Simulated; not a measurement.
# SrPdSn3, a composed functional: a self-consistent calculation at fixed positions

Program: an electronic-structure code (development build), plane waves with its own PAW datasets. The cell matches entry 1523463 of the Crystallography Open Database, at 1.037 times its volume per atom.

## Input

Lengths are in Å, energies in eV and positions fractional. Keys for the starting density, mixing and convergence are left out.

```yaml
crystal:
  lattice:
    - [0.0, 4.848174, 0.0]
    - [4.848174, 0.0, 0.0]
    - [2.424087, 2.424087, -5.683193]
  atoms:
    - { symbol: Sr, position: [0.0, 0.0, 0.0] }
    - { symbol: Pd, position: [0.642, 0.642, 0.716] }
    - { symbol: Sn, position: [0.745, 0.245, 0.51] }
    - { symbol: Sn, position: [0.245, 0.745, 0.51] }
    - { symbol: Sn, position: [0.409, 0.409, 0.182] }
kpoints:
  mp_grid: { grid: [4, 4, 3], shift: [0.5, 0.5, 0.0] }
magnetization:
  spin_polarized: false
scf:
  occupations: { method: gaussian, width: 0.2127 }
  lower_state_search: "off"
hamiltonian:
  pseudopotentials: { kind: paw }
  xc: { exchange: r2scan, correlation: pbesol }
basis:
  ecutwfc: 500
```

## Result

- Free energy: -28701.8491 eV per cell, -5740.3698 eV per atom (its zero depends on the PAW datasets)
- Energy extrapolated to zero smearing: -28701.8312 eV per cell
- Valence electrons: 70
- k-points at the start of the run: 16
- Spin: not polarised

Electrons near each atom are the smooth valence density's integral over a sphere (radii in Å: Sr 1.40, Pd 1.40, Sn 1.40). The spheres may overlap, only waves up to 11 Å⁻¹ are summed, and the values aren't ionic charges.

| Atom | Electrons |
|---|---|
| Sr 1 | 7.97 |
| Pd 2 | 17.42 |
| Sn 3 | 12.26 |
| Sn 4 | 12.26 |
| Sn 5 | 12.30 |

Long-wave Fourier components of the smooth valence density, as its integral over the cell times exp(-iG·r), in electrons:

| h k l | d, Å | Re | Im |
|---|---|---|---|
| 0 0 1 | 5.683 | -14.3 | 6.30 |
| 0 1 0 | 4.460 | -11.7 | 5.72 |
| 0 1 1 | 4.460 | -11.7 | -5.72 |
| 1 0 0 | 4.460 | -11.7 | 5.72 |
| 1 0 1 | 4.460 | -11.7 | -5.72 |
| 1 1 1 | 3.428 | 8.99 | 0.00 |
| 1 -1 0 | 3.428 | 8.98 | 0.00 |
| 0 1 2 | 2.985 | 16.1 | 2.86 |
| 0 1 -1 | 2.985 | 16.1 | -2.86 |
| 1 0 2 | 2.985 | 16.1 | 2.86 |
| 1 0 -1 | 2.985 | 16.1 | -2.86 |
| 1 1 0 | 2.936 | 21.3 | -2.91 |
| 1 1 2 | 2.936 | 21.3 | 2.92 |
| 1 -1 1 | 2.936 | 21.3 | 2.91 |

This state isn't known to be the ground state.
